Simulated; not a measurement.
# S4Ni4O10, PBE +U: a self-consistent calculation at fixed positions

Program: an electronic-structure code (development build), plane waves with its own PAW datasets. The cell is a known structure type with other elements put in, at an estimated volume. It was generated, and needn't be a real material.

## Input

Lengths are in Å, energies in eV and positions fractional. Keys for the starting density, mixing and convergence are left out.

```yaml
crystal:
  lattice:
    - [1.08207462, 3.29814902, -5.95543159]
    - [4.89649696, -1.64907501, 0.0]
    - [-1.08207462, 3.29814902, 5.95543159]
  atoms:
    - { symbol: S, position: [0.37511, 0.19776, 0.22377], spin: 0.0 }
    - { symbol: S, position: [0.87511, 0.19776, 0.72377], spin: 0.0 }
    - { symbol: S, position: [0.12489, 0.80224, 0.27623], spin: 0.0 }
    - { symbol: S, position: [0.62489, 0.80224, 0.77623], spin: 0.0 }
    - { symbol: Ni, position: [0.132095, 0.70512, 0.720465], spin: 2.0 }
    - { symbol: Ni, position: [0.632095, 0.70512, 0.220465], spin: 2.0 }
    - { symbol: Ni, position: [0.367905, 0.29488, 0.779535], spin: 2.0 }
    - { symbol: Ni, position: [0.867905, 0.29488, 0.279535], spin: 2.0 }
    - { symbol: O, position: [0.0997, 0.356, 0.5783], spin: 0.0 }
    - { symbol: O, position: [0.5997, 0.356, 0.0783], spin: 0.0 }
    - { symbol: O, position: [0.4003, 0.644, 0.9217], spin: 0.0 }
    - { symbol: O, position: [0.9003, 0.644, 0.4217], spin: 0.0 }
    - { symbol: O, position: [0.25, 0.0, 0.75], spin: 0.0 }
    - { symbol: O, position: [0.75, 0.0, 0.25], spin: 0.0 }
    - { symbol: O, position: [0.0204, 0.7526, 0.8559], spin: 0.0 }
    - { symbol: O, position: [0.5204, 0.7526, 0.3559], spin: 0.0 }
    - { symbol: O, position: [0.4796, 0.2474, 0.6441], spin: 0.0 }
    - { symbol: O, position: [0.9796, 0.2474, 0.1441], spin: 0.0 }
kpoints:
  mp_grid: { grid: [3, 4, 4], shift: [0.0, 0.5, 0.5] }
magnetization:
  spin_polarized: true
scf:
  occupations: { method: fermi_dirac }
hamiltonian:
  pseudopotentials: { kind: paw }
  xc: pbe
  hubbard:
    projectors: all-electron-ortho-atomic
    sites: [{ species: Ni, l: d, u_eff: 6.55 }]
basis:
  ecutwfc: 420
```

## Result

- Free energy: -32581.6427 eV per cell, -1810.0913 eV per atom (its zero depends on the PAW datasets)
- Energy extrapolated to zero smearing: -32581.4577 eV per cell
- Valence electrons: 156
- k-points at the start of the run: 24
- Spin: collinear
- Total spin moment of the cell: about 3.0 μB

Electrons near each atom are the smooth valence density's integral over a sphere (radii in Å: S 1.32, Ni 1.38, O 0.95). The spheres may overlap, only waves up to 11 Å⁻¹ are summed, and the values aren't ionic charges. The spin moments are the program's own, from other spheres that don't overlap.

| Atom | Electrons | Spin moment, μB |
|---|---|---|
| S 1 | 4.77 | -0.06 |
| S 2 | 4.77 | -0.06 |
| S 3 | 4.77 | -0.06 |
| S 4 | 4.77 | -0.06 |
| Ni 5 | 22.01 | 0.55 |
| Ni 6 | 22.01 | 0.55 |
| Ni 7 | 22.01 | 0.55 |
| Ni 8 | 22.01 | 0.55 |
| O 9 | 5.94 | 0.00 |
| O 10 | 5.94 | 0.00 |
| O 11 | 5.94 | 0.00 |
| O 12 | 5.94 | 0.00 |
| O 13 | 5.90 | -0.06 |
| O 14 | 5.90 | -0.06 |
| O 15 | 5.80 | 0.15 |
| O 16 | 5.80 | 0.15 |
| O 17 | 5.80 | 0.15 |
| O 18 | 5.80 | 0.15 |

Long-wave Fourier components of the smooth valence density, as its integral over the cell times exp(-iG·r), in electrons:

| h k l | d, Å | Re | Im |
|---|---|---|---|
| 1 0 -1 | 5.955 | -66.4 | 0.00 |
| 0 1 0 | 4.818 | -14.2 | 0.00 |
| 1 1 -1 | 4.123 | 58.1 | 0.00 |
| 1 -1 -1 | 3.456 | -19.8 | 0.00 |
| 1 -1 1 | 3.120 | 38.1 | 0.00 |
| 1 0 1 | 3.120 | 38.1 | 0.00 |
| 2 0 -2 | 2.978 | 38.0 | 0.00 |
| 0 1 -2 | 2.832 | 8.54 | 0.00 |
| 2 0 0 | 2.832 | 8.54 | 0.00 |
| 2 1 -2 | 2.764 | -50.0 | 0.00 |
| 2 -1 0 | 2.700 | -57.9 | 0.00 |
| 0 0 2 | 2.700 | -57.9 | 0.00 |
| 0 2 0 | 2.409 | -55.4 | 0.00 |
| 1 2 -1 | 2.386 | 2.10 | 0.00 |

This state isn't known to be the ground state.
